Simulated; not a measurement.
# Cs2Sn2As6, a composed functional: a self-consistent calculation at fixed positions

Program: an electronic-structure code (development build), plane waves with its own PAW datasets. The cell is a known structure type with other elements put in, at an estimated volume. It was generated, and needn't be a real material.

## Input

Lengths are in Å, energies in eV and positions fractional. Keys for the starting density, mixing and convergence are left out.

```yaml
crystal:
  lattice:
    - [3.709212, 2.141513, 5.81947]
    - [-3.709212, 2.141513, 5.81947]
    - [0.0, -4.283037, 5.81947]
  atoms:
    - { symbol: Cs, position: [0.2428, 0.2428, 0.2428] }
    - { symbol: Cs, position: [0.7428, 0.7428, 0.7428] }
    - { symbol: Sn, position: [0.9924, 0.9924, 0.9924] }
    - { symbol: Sn, position: [0.4924, 0.4924, 0.4924] }
    - { symbol: As, position: [0.7819, 0.6854, 0.2827] }
    - { symbol: As, position: [0.2827, 0.7819, 0.6854] }
    - { symbol: As, position: [0.6854, 0.2827, 0.7819] }
    - { symbol: As, position: [0.7827, 0.1854, 0.2819] }
    - { symbol: As, position: [0.1854, 0.2819, 0.7827] }
    - { symbol: As, position: [0.2819, 0.7827, 0.1854] }
kpoints:
  mp_grid: { grid: [3, 3, 3], shift: [0.0, 0.0, 0.0] }
magnetization:
  spin_polarized: false
scf:
  occupations: { method: fermi_dirac }
  lower_state_search: "off"
hamiltonian:
  pseudopotentials: { kind: paw }
  xc:
    exchange: { pbe: { weight: 1.0, kappa: 1.247, mu: 0.2371 } }
    correlation: pbesol
basis:
  ecutwfc: 420
```

## Result

- Free energy: -52771.9711 eV per cell, -5277.1971 eV per atom (its zero depends on the PAW datasets)
- Energy extrapolated to zero smearing: -52771.8293 eV per cell
- Valence electrons: 136
- k-points at the start of the run: 6
- Spin: not polarised

Electrons near each atom are the smooth valence density's integral over a sphere (radii in Å: Cs 1.40, Sn 1.40, As 1.40). The spheres may overlap, only waves up to 11 Å⁻¹ are summed, and the values aren't ionic charges.

| Atom | Electrons |
|---|---|
| Cs 1 | 6.74 |
| Cs 2 | 6.74 |
| Sn 3 | 12.49 |
| Sn 4 | 12.49 |
| As 5 | 13.93 |
| As 6 | 13.93 |
| As 7 | 13.93 |
| As 8 | 13.93 |
| As 9 | 13.93 |
| As 10 | 13.93 |

Long-wave Fourier components of the smooth valence density, as its integral over the cell times exp(-iG·r), in electrons:

| h k l | d, Å | Re | Im |
|---|---|---|---|
| 0 1 1 | 5.174 | 34.1 | -9.27 |
| 1 0 1 | 5.174 | 34.1 | -9.27 |
| 1 1 0 | 5.174 | 34.1 | -9.27 |
| 0 1 -1 | 3.709 | 4.88 | 0.00 |
| 1 -1 0 | 3.709 | 4.88 | 0.00 |
| 1 0 -1 | 3.709 | 4.88 | 0.00 |
| 1 2 1 | 3.610 | 5.76 | -3.95 |
| 1 1 2 | 3.610 | 5.76 | -3.95 |
| 2 1 1 | 3.610 | 5.76 | -3.95 |
| 0 1 2 | 3.128 | 23.5 | 0.01 |
| 0 2 1 | 3.128 | -23.5 | -0.01 |
| 1 0 2 | 3.128 | -23.5 | -0.01 |
| 1 2 0 | 3.128 | 23.5 | 0.01 |
| 2 1 0 | 3.128 | -23.5 | -0.01 |

This state isn't known to be the ground state.
